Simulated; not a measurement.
# CaK2C2O6, a composed functional: a self-consistent calculation at fixed positions

Program: an electronic-structure code (development build), plane waves with its own PAW datasets. The cell matches entry 9000391 of the Crystallography Open Database, at 0.976 times its volume per atom.

## Input

Lengths are in Å, energies in eV and positions fractional. Keys for the starting density, mixing and convergence are left out.

```yaml
crystal:
  lattice:
    - [2.667945, 4.621011, 0.0]
    - [-2.667945, 4.621011, 0.0]
    - [0.0, -3.080674, 5.99048]
  atoms:
    - { symbol: Ca, position: [0.0, 0.0, 0.0] }
    - { symbol: K, position: [0.213, 0.213, 0.639] }
    - { symbol: K, position: [0.787, 0.787, 0.361] }
    - { symbol: C, position: [0.586, 0.586, 0.758] }
    - { symbol: C, position: [0.414, 0.414, 0.242] }
    - { symbol: O, position: [0.724, 0.31, 0.758] }
    - { symbol: O, position: [0.724, 0.724, 0.758] }
    - { symbol: O, position: [0.31, 0.724, 0.758] }
    - { symbol: O, position: [0.276, 0.69, 0.242] }
    - { symbol: O, position: [0.69, 0.276, 0.242] }
    - { symbol: O, position: [0.276, 0.276, 0.242] }
kpoints:
  mp_grid: { grid: [4, 4, 3], shift: [0.0, 0.0, 0.5] }
magnetization:
  spin_polarized: false
scf:
  occupations: { method: fermi_dirac }
  lower_state_search: "off"
hamiltonian:
  pseudopotentials: { kind: paw }
  xc: { exchange: r2scan, correlation: pbe }
basis:
  ecutwfc: 500
```

## Result

- Free energy: -8830.2512 eV per cell, -802.7501 eV per atom (its zero depends on the PAW datasets)
- Energy extrapolated to zero smearing: -8830.2512 eV per cell
- Valence electrons: 72
- k-points at the start of the run: 17
- Spin: not polarised

Electrons near each atom are the smooth valence density's integral over a sphere (radii in Å: Ca 1.40, K 1.40, C 1.06, O 0.95). The spheres may overlap, only waves up to 11 Å⁻¹ are summed, and the values aren't ionic charges.

| Atom | Electrons |
|---|---|
| Ca 1 | 8.56 |
| K 2 | 7.87 |
| K 3 | 7.87 |
| C 4 | 6.09 |
| C 5 | 6.09 |
| O 6 | 6.04 |
| O 7 | 6.04 |
| O 8 | 6.04 |
| O 9 | 6.04 |
| O 10 | 6.04 |
| O 11 | 6.04 |

Long-wave Fourier components of the smooth valence density, as its integral over the cell times exp(-iG·r), in electrons:

| h k l | d, Å | Re | Im |
|---|---|---|---|
| 0 0 1 | 5.990 | 0.61 | 0.00 |
| 1 0 0 | 4.475 | -1.82 | 0.00 |
| 0 1 0 | 4.475 | -1.82 | 0.00 |
| 1 1 -1 | 4.475 | -1.82 | 0.00 |
| 1 0 -1 | 4.109 | 8.65 | 0.00 |
| 0 1 -1 | 4.109 | 8.65 | 0.00 |
| 1 1 0 | 4.109 | 8.65 | 0.00 |
| 1 0 1 | 3.221 | -0.15 | 0.00 |
| 0 1 1 | 3.221 | -0.15 | 0.00 |
| 1 1 -2 | 3.221 | -0.15 | 0.00 |
| 0 0 2 | 2.995 | -27.4 | 0.00 |
| 1 0 -2 | 2.837 | 24.5 | 0.00 |
| 0 1 -2 | 2.837 | 24.5 | 0.00 |
| 1 1 1 | 2.837 | 24.5 | 0.00 |

This state isn't known to be the ground state.
